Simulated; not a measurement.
# Hf2F4, r2SCAN: a self-consistent calculation at fixed positions

Program: an electronic-structure code (development build), plane waves with its own PAW datasets. The cell is a known structure type with other elements put in, at an estimated volume. It was generated, and needn't be a real material.

## Input

Lengths are in Å, energies in eV and positions fractional. Keys for the starting density, mixing and convergence are left out.

```yaml
crystal:
  lattice:
    - [5.201966, 0.0, 0.0]
    - [0.0, 5.201966, 0.0]
    - [0.0, 0.0, 3.533055]
  atoms:
    - { symbol: Hf, position: [0.0, 0.0, 0.0] }
    - { symbol: Hf, position: [0.5, 0.5, 0.5] }
    - { symbol: F, position: [0.305, 0.305, 0.0] }
    - { symbol: F, position: [0.195, 0.805, 0.5] }
    - { symbol: F, position: [0.695, 0.695, 0.0] }
    - { symbol: F, position: [0.805, 0.195, 0.5] }
kpoints:
  mp_grid: { grid: [4, 4, 5], shift: [0.0, 0.0, 0.5] }
magnetization:
  spin_polarized: false
scf:
  occupations: { method: fermi_dirac }
  lower_state_search: "off"
hamiltonian:
  pseudopotentials: { kind: paw }
  xc: r2scan
basis:
  ecutwfc: 500
```

## Result

- Free energy: -34707.0623 eV per cell, -5784.5104 eV per atom (its zero depends on the PAW datasets)
- Energy extrapolated to zero smearing: -34706.9709 eV per cell
- Valence electrons: 80
- k-points at the start of the run: 18
- Spin: not polarised

Electrons near each atom are the smooth valence density's integral over a sphere (radii in Å: Hf 1.40, F 0.96). The spheres may overlap, only waves up to 11 Å⁻¹ are summed, and the values aren't ionic charges.

| Atom | Electrons |
|---|---|
| Hf 1 | 23.84 |
| Hf 2 | 23.84 |
| F 3 | 6.76 |
| F 4 | 6.76 |
| F 5 | 6.76 |
| F 6 | 6.76 |

Long-wave Fourier components of the smooth valence density, as its integral over the cell times exp(-iG·r), in electrons:

| h k l | d, Å | Re | Im |
|---|---|---|---|
| 1 1 0 | 3.678 | 41.6 | 0.00 |
| 1 -1 0 | 3.678 | 41.6 | 0.00 |
| 0 1 1 | 2.923 | 26.8 | 0.00 |
| 0 1 -1 | 2.923 | 26.8 | 0.00 |
| 1 0 1 | 2.923 | 26.8 | 0.00 |
| 1 0 -1 | 2.923 | 26.8 | 0.00 |
| 0 2 0 | 2.601 | 15.9 | 0.00 |
| 2 0 0 | 2.601 | 15.9 | 0.00 |
| 1 1 1 | 2.548 | -17.3 | 0.00 |
| 1 1 -1 | 2.548 | -17.3 | 0.00 |
| 1 -1 1 | 2.548 | 17.3 | 0.00 |
| 1 -1 -1 | 2.548 | 17.3 | 0.00 |
| 1 2 0 | 2.326 | 11.2 | 0.00 |
| 1 -2 0 | 2.326 | -11.2 | 0.00 |

This state isn't known to be the ground state.
